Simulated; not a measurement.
# Cu2S8K4Nb2, r2SCAN +U: a self-consistent calculation at fixed positions

Program: an electronic-structure code (development build), plane waves with its own PAW datasets. The cell is a slab in vacuum. It was generated, and needn't be a real material.

## Input

Lengths are in Å, energies in eV and positions fractional. Keys for the starting density, mixing and convergence are left out.

```yaml
crystal:
  lattice:
    - [5.557523, 0.0, 0.0]
    - [2.875715, -6.625337, 0.0]
    - [0.0, 0.0, 26.12317397]
  atoms:
    - { symbol: Cu, position: [0.257054, 0.297013, 0.38713832] }
    - { symbol: Cu, position: [0.273152, 0.725639, 0.62195145] }
    - { symbol: S, position: [0.073248, 0.023345, 0.43850954] }
    - { symbol: S, position: [0.398149, 0.427117, 0.43266811] }
    - { symbol: S, position: [0.924653, 0.466967, 0.33058661] }
    - { symbol: S, position: [0.610637, 0.035477, 0.33969846] }
    - { symbol: S, position: [0.437623, 0.933061, 0.5664877] }
    - { symbol: S, position: [0.106221, 0.531199, 0.56641981] }
    - { symbol: S, position: [0.612278, 0.554378, 0.66249463] }
    - { symbol: S, position: [0.879646, 0.938208, 0.66345825] }
    - { symbol: K, position: [0.769508, 0.25846, 0.54444634] }
    - { symbol: K, position: [0.217914, 0.270343, 0.67461841] }
    - { symbol: K, position: [0.72761, 0.784426, 0.45183416] }
    - { symbol: K, position: [0.230466, 0.766148, 0.3253816] }
    - { symbol: Nb, position: [0.745641, 0.276496, 0.38074473] }
    - { symbol: Nb, position: [0.766623, 0.744216, 0.60752333] }
kpoints:
  mp_grid: { grid: [4, 3, 1], shift: [0.5, 0.5, 0.0] }
magnetization:
  spin_polarized: false
scf:
  occupations: { method: fermi_dirac, width: 0.1119 }
  lower_state_search: "off"
hamiltonian:
  pseudopotentials: { kind: paw }
  xc: r2scan
  hubbard:
    projectors: all-electron-ortho-atomic
    sites:
      - { species: Cu, l: d, u_eff: 1.49 }
      - { species: Nb, l: d, u_eff: 1.2 }
efield:
  axis: 3
  dipole_correction: true
basis:
  ecutwfc: 500
```

## Result

- Free energy: -35819.2427 eV per cell, -2238.7027 eV per atom (its zero depends on the PAW datasets)
- Energy extrapolated to zero smearing: -35819.2407 eV per cell
- Valence electrons: 148
- k-points at the start of the run: 6
- Spin: not polarised

Electrons near each atom are the smooth valence density's integral over a sphere (radii in Å: Cu 1.40, S 1.32, K 1.40, Nb 1.40). The spheres may overlap, only waves up to 11 Å⁻¹ are summed, and the values aren't ionic charges.

| Atom | Electrons |
|---|---|
| Cu 1 | 19.22 |
| Cu 2 | 18.87 |
| S 3 | 5.23 |
| S 4 | 5.92 |
| S 5 | 5.36 |
| S 6 | 5.33 |
| S 7 | 5.62 |
| S 8 | 5.52 |
| S 9 | 5.53 |
| S 10 | 5.41 |
| K 11 | 7.80 |
| K 12 | 7.79 |
| K 13 | 7.81 |
| K 14 | 7.81 |
| Nb 15 | 11.37 |
| Nb 16 | 11.93 |

Eigenvalues of the Hubbard occupation matrices (for one spin):

- Cu 1 3d: 0.93 0.97 0.97 0.99 0.99
- Cu 2 3d: 0.96 0.96 0.98 0.99 0.99
- Nb 15 4d: 0.32 0.38 0.40 0.41 0.43
- Nb 16 4d: 0.34 0.38 0.42 0.43 0.46

Long-wave Fourier components of the smooth valence density, as its integral over the cell times exp(-iG·r), in electrons:

| h k l | d, Å | Re | Im |
|---|---|---|---|
| 0 0 1 | 26.123 | -107 | -0.02 |
| 0 0 2 | 13.062 | 16.4 | -0.01 |
| 0 0 3 | 8.708 | 54.9 | -0.26 |
| 0 1 0 | 6.625 | -8.96 | 2.22 |
| 0 0 4 | 6.531 | -67.4 | 1.02 |
| 0 1 1 | 6.422 | -21.4 | -0.91 |
| 0 1 -1 | 6.422 | 33.4 | -1.29 |
| 0 1 2 | 5.909 | 45.0 | -1.69 |
| 0 1 -2 | 5.909 | -43.2 | -0.82 |
| 0 1 3 | 5.273 | -47.3 | 3.24 |
| 0 1 -3 | 5.273 | 33.1 | 2.25 |
| 0 0 5 | 5.225 | 36.5 | -1.59 |
| 1 1 0 | 5.152 | -1.68 | 6.74 |
| 1 0 0 | 5.098 | -0.12 | -12.0 |

This state isn't known to be the ground state.
